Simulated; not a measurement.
# C4O4, r2SCAN: a self-consistent calculation at fixed positions

Program: an electronic-structure code (development build), plane waves with its own PAW datasets. The cell is strained, with displaced atoms. It was generated, and needn't be a real material.

## Input

Lengths are in Å, energies in eV and positions fractional. Keys for the starting density, mixing and convergence are left out.

```yaml
crystal:
  lattice:
    - [5.53989712, 0.04581269, -0.10111986]
    - [0.04581269, 5.554716, 0.13890142]
    - [-0.10111986, 0.13890142, 5.45603702]
  atoms:
    - { symbol: C, position: [0.93837198, 0.96158633, 0.96074986] }
    - { symbol: C, position: [0.5477964, 0.04645953, 0.45525772] }
    - { symbol: C, position: [0.47267821, 0.5455085, 0.05785756] }
    - { symbol: C, position: [0.04067643, 0.44329748, 0.51656141] }
    - { symbol: O, position: [0.07410863, 0.06023987, 0.06708516] }
    - { symbol: O, position: [0.43982147, 0.94220199, 0.59434871] }
    - { symbol: O, position: [0.55872875, 0.44063524, 0.9422828] }
    - { symbol: O, position: [0.93357331, 0.57800356, 0.41586946] }
kpoints:
  mp_grid: { grid: [3, 3, 4], shift: [0.0, 0.0, 0.5] }
magnetization:
  spin_polarized: false
scf:
  occupations: { method: gaussian, width: 0.0572 }
  lower_state_search: "off"
hamiltonian:
  pseudopotentials: { kind: paw }
  xc: r2scan
basis:
  ecutwfc: 500
```

## Result

- Free energy: -3272.0108 eV per cell, -409.0013 eV per atom (its zero depends on the PAW datasets)
- Energy extrapolated to zero smearing: -3272.0108 eV per cell
- Valence electrons: 40
- k-points at the start of the run: 18
- Spin: not polarised

Electrons near each atom are the smooth valence density's integral over a sphere (radii in Å: C 1.06, O 0.95). The spheres may overlap, only waves up to 11 Å⁻¹ are summed, and the values aren't ionic charges.

| Atom | Electrons |
|---|---|
| C 1 | 4.89 |
| C 2 | 4.75 |
| C 3 | 5.49 |
| C 4 | 5.12 |
| O 5 | 6.07 |
| O 6 | 6.02 |
| O 7 | 6.28 |
| O 8 | 6.15 |

Long-wave Fourier components of the smooth valence density, as its integral over the cell times exp(-iG·r), in electrons:

| h k l | d, Å | Re | Im |
|---|---|---|---|
| 0 1 0 | 5.549 | 0.40 | 0.13 |
| 1 0 0 | 5.536 | -0.51 | 0.51 |
| 0 0 1 | 5.448 | 0.68 | -0.95 |
| 0 1 1 | 3.990 | 0.11 | -1.70 |
| 1 0 -1 | 3.958 | -1.01 | 5.50 |
| 1 1 0 | 3.955 | -0.41 | -4.04 |
| 1 -1 0 | 3.885 | 0.85 | -4.32 |
| 1 0 1 | 3.813 | -0.30 | -5.57 |
| 0 1 -1 | 3.792 | -0.13 | -5.43 |
| 1 -1 -1 | 3.260 | 22.4 | 1.25 |
| 1 1 1 | 3.215 | 22.1 | -0.21 |
| 1 1 -1 | 3.186 | 21.1 | -1.25 |
| 1 -1 1 | 3.074 | 20.2 | -1.49 |
| 0 2 0 | 2.774 | 17.7 | -0.69 |

This state isn't known to be the ground state.
